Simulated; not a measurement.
# O7Zn2V2, r2SCAN +U: a self-consistent calculation at fixed positions

Program: an electronic-structure code (development build), plane waves with its own PAW datasets. The cell is strained, with displaced atoms. It was generated, and needn't be a real material.

## Input

Lengths are in Å, energies in eV and positions fractional. Keys for the starting density, mixing and convergence are left out.

```yaml
crystal:
  lattice:
    - [3.55956692, 4.30821611, 0.00094349]
    - [3.55565995, -4.3050068, 0.00407625]
    - [1.61601225, 0.0025044, -4.9186587]
  atoms:
    - { symbol: O, position: [0.39299016, 0.39870981, 0.79318615], spin: 0.0 }
    - { symbol: O, position: [0.58407599, 0.59318943, 0.2034738], spin: 0.0 }
    - { symbol: O, position: [0.35858768, 0.0639335, 0.29605179], spin: 0.0 }
    - { symbol: O, position: [0.94972924, 0.63159518, 0.69696722], spin: 0.0 }
    - { symbol: O, position: [0.6337199, 0.92813339, 0.71164659], spin: 0.0 }
    - { symbol: O, position: [0.05716459, 0.36408942, 0.30072101], spin: 0.0 }
    - { symbol: Zn, position: [0.3192315, 0.68779369, 0.49576251], spin: 0.0 }
    - { symbol: Zn, position: [0.68937625, 0.32149054, 0.48586692], spin: 0.0 }
    - { symbol: V, position: [0.21982001, 0.21226771, 0.10764915], spin: 2.0 }
    - { symbol: V, position: [0.77826237, 0.77234328, 0.89866683], spin: 2.0 }
    - { symbol: O, position: [0.00110084, 0.99515128, 0.00924186], spin: 0.0 }
kpoints:
  mp_grid: { grid: [4, 4, 4], shift: [0.0, 0.5, 0.0] }
magnetization:
  spin_polarized: true
scf:
  occupations: { method: fermi_dirac }
hamiltonian:
  pseudopotentials: { kind: paw }
  xc: r2scan
  hubbard:
    projectors: all-electron-ortho-atomic
    sites: [{ species: V, l: d, u_eff: 1.57 }]
basis:
  ecutwfc: 500
```

## Result

- Free energy: -16467.0553 eV per cell, -1497.0050 eV per atom (its zero depends on the PAW datasets)
- Energy extrapolated to zero smearing: -16467.0553 eV per cell
- Valence electrons: 92
- k-points at the start of the run: 32
- Spin: collinear, with every site's spin moment under 0.01 μB

Electrons near each atom are the smooth valence density's integral over a sphere (radii in Å: O 0.95, Zn 1.40, V 1.40). The spheres may overlap, only waves up to 11 Å⁻¹ are summed, and the values aren't ionic charges.

| Atom | Electrons |
|---|---|
| O 1 | 5.73 |
| O 2 | 5.76 |
| O 3 | 5.88 |
| O 4 | 5.75 |
| O 5 | 5.79 |
| O 6 | 5.76 |
| Zn 7 | 11.08 |
| Zn 8 | 10.99 |
| V 9 | 15.15 |
| V 10 | 14.79 |
| O 11 | 5.76 |

Long-wave Fourier components of the smooth valence density, as the integral over the cell of the density times exp(-iG·r), in electrons:

| h k l | d, Å | Re | Im |
|---|---|---|---|
| 1 0 0 | 5.320 | -4.48 | -0.89 |
| 0 1 0 | 5.317 | -5.26 | 0.51 |
| 0 0 1 | 4.920 | -1.43 | -1.71 |
| 1 -1 0 | 4.307 | 15.6 | -0.40 |
| 1 0 1 | 4.156 | -4.58 | 0.37 |
| 0 1 1 | 4.152 | -4.70 | -0.20 |
| 1 1 0 | 3.381 | -7.68 | -1.80 |
| 1 1 1 | 3.308 | -40.2 | -1.62 |
| 1 -1 1 | 3.242 | 33.4 | -0.49 |
| 1 -1 -1 | 3.239 | 35.1 | -0.26 |
| 0 1 -1 | 3.238 | 27.7 | 0.66 |
| 1 0 -1 | 3.237 | 25.0 | -0.01 |
| 2 0 0 | 2.660 | -12.4 | 0.44 |
| 0 2 0 | 2.658 | -12.8 | -0.08 |

This state isn't known to be the ground state.
